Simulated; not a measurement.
# Pd3ClCu, r2SCAN: a self-consistent calculation at fixed positions

Program: an electronic-structure code (development build), plane waves with its own PAW datasets. The cell is a crystal's, with a point defect. It was generated, and needn't be a real material.

## Input

Lengths are in Å, energies in eV and positions fractional. Keys for the starting density, mixing and convergence are left out.

```yaml
crystal:
  lattice:
    - [4.330913, -0.111377, -0.005844]
    - [-0.111377, 4.51362, 0.074921]
    - [-0.005844, 0.074921, 4.384061]
  atoms:
    - { symbol: Pd, position: [0.997469, 0.494184, 0.49214] }
    - { symbol: Pd, position: [0.502843, 0.999972, 0.504659] }
    - { symbol: Pd, position: [0.499653, 0.485515, 0.992042] }
    - { symbol: Cl, position: [0.009843, 0.000419, 0.993] }
    - { symbol: Cu, position: [0.013913, 0.483771, 0.983153] }
kpoints:
  mp_grid: { grid: [4, 4, 4], shift: [0.5, 0.5, 0.5] }
magnetization:
  spin_polarized: false
scf:
  occupations: { method: fermi_dirac }
  lower_state_search: "off"
hamiltonian:
  pseudopotentials: { kind: paw }
  xc: r2scan
basis:
  ecutwfc: 500
```

## Result

- Free energy: -28667.7719 eV per cell, -5733.5544 eV per atom (its zero depends on the PAW datasets)
- Energy extrapolated to zero smearing: -28667.7079 eV per cell
- Valence electrons: 80
- k-points at the start of the run: 32
- Spin: not polarised

Electrons near each atom are the smooth valence density's integral over a sphere (radii in Å: Pd 1.40, Cl 1.28, Cu 1.40). The spheres may overlap, only waves up to 11 Å⁻¹ are summed, and the values aren't ionic charges.

| Atom | Electrons |
|---|---|
| Pd 1 | 17.44 |
| Pd 2 | 16.96 |
| Pd 3 | 17.50 |
| Cl 4 | 6.24 |
| Cu 5 | 19.90 |

Long-wave Fourier components of the smooth valence density, as its integral over the cell times exp(-iG·r), in electrons:

| h k l | d, Å | Re | Im |
|---|---|---|---|
| 0 1 0 | 4.507 | -26.1 | -3.59 |
| 0 0 1 | 4.382 | 6.85 | 2.40 |
| 1 0 0 | 4.327 | 6.86 | -1.29 |
| 1 -1 0 | 3.203 | -23.2 | 1.99 |
| 0 1 1 | 3.196 | -23.0 | -3.24 |
| 0 1 -1 | 3.091 | -23.1 | -1.10 |
| 1 0 -1 | 3.081 | 6.04 | -2.09 |
| 1 0 1 | 3.077 | 6.34 | -1.76 |
| 1 1 0 | 3.046 | -22.9 | 0.26 |
| 1 -1 -1 | 2.617 | 20.7 | 1.64 |
| 1 -1 1 | 2.556 | 19.7 | 0.51 |
| 1 1 1 | 2.527 | 19.2 | 0.32 |
| 1 1 -1 | 2.476 | 18.8 | 1.50 |
| 0 2 0 | 2.254 | 40.5 | 4.75 |

This state isn't known to be the ground state.
